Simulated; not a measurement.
# Cu2Ga2S4, PBE: a self-consistent calculation at fixed positions

Program: an electronic-structure code (development build), plane waves with its own PAW datasets. The cell matches entry 9009886 of the Crystallography Open Database, at 1.031 times its volume per atom.

## Input

Lengths are in Å, energies in eV and positions fractional. Keys for the starting density, mixing and convergence are left out.

```yaml
crystal:
  lattice:
    - [-2.70091939, 2.70091939, 5.29045629]
    - [2.70091939, -2.70091939, 5.29045629]
    - [2.70091939, 2.70091939, -5.29045629]
  atoms:
    - { symbol: Cu, position: [0.0, 0.0, 0.0], spin: 1, spin_axis: [0.41392, 0.41392, -0.81077] }
    - { symbol: Cu, position: [0.75, 0.25, 0.5], spin: 1, spin_axis: [0.41392, 0.41392, -0.81077] }
    - { symbol: Ga, position: [0.5, 0.5, 0.0] }
    - { symbol: Ga, position: [0.25, 0.75, 0.5] }
    - { symbol: S, position: [0.375, 0.37885, 0.50385] }
    - { symbol: S, position: [0.62115, 0.125, 0.99615] }
    - { symbol: S, position: [0.875, 0.87115, 0.49615] }
    - { symbol: S, position: [0.12885, 0.625, 0.00385] }
kpoints:
  mp_grid: { grid: [4, 4, 5], shift: [0.0, 0.0, 0.0] }
magnetization:
  noncollinear: true
  spin_orbit: false
scf:
  occupations: { method: methfessel_paxton, width: 0.2951 }
hamiltonian:
  pseudopotentials: { kind: paw }
  xc: pbe
basis:
  ecutwfc: 420
```

## Result

- Free energy: -24429.2817 eV per cell, -3053.6602 eV per atom (its zero depends on the PAW datasets)
- Energy extrapolated to zero smearing: -24429.2904 eV per cell
- Valence electrons: 88
- k-points at the start of the run: 27
- Spin: spinor wavefunctions, with every site's spin moment under 0.01 μB

Electrons near each atom are the smooth valence density's integral over a sphere (radii in Å: Cu 1.40, Ga 1.40, S 1.32). The spheres may overlap, only waves up to 11 Å⁻¹ are summed, and the values aren't ionic charges.

| Atom | Electrons |
|---|---|
| Cu 1 | 18.69 |
| Cu 2 | 18.69 |
| Ga 3 | 12.27 |
| Ga 4 | 12.27 |
| S 5 | 5.44 |
| S 6 | 5.44 |
| S 7 | 5.44 |
| S 8 | 5.44 |

Long-wave Fourier components of the smooth valence density, as its integral over the cell times exp(-iG·r), in electrons:

| h k l | d, Å | Re | Im |
|---|---|---|---|
| 0 1 0 | 4.811 | 5.88 | -5.88 |
| 0 1 -1 | 4.811 | 5.88 | 5.88 |
| 1 0 0 | 4.811 | 5.88 | 5.88 |
| 1 0 -1 | 4.811 | 5.88 | -5.88 |
| 0 2 -1 | 3.097 | 47.9 | -11.1 |
| 1 1 0 | 3.097 | 47.9 | 11.1 |
| 1 1 -2 | 3.097 | 47.9 | 11.1 |
| 2 0 -1 | 3.097 | 47.9 | -11.1 |
| 1 2 -2 | 2.953 | 5.68 | -5.68 |
| 1 2 -1 | 2.953 | 5.68 | 5.68 |
| 2 1 -2 | 2.953 | 5.68 | 5.68 |
| 2 1 -1 | 2.953 | 5.68 | -5.68 |
| 1 -1 1 | 2.701 | 36.2 | 0.00 |
| 1 -1 -1 | 2.701 | 36.2 | 0.00 |

This state isn't known to be the ground state.
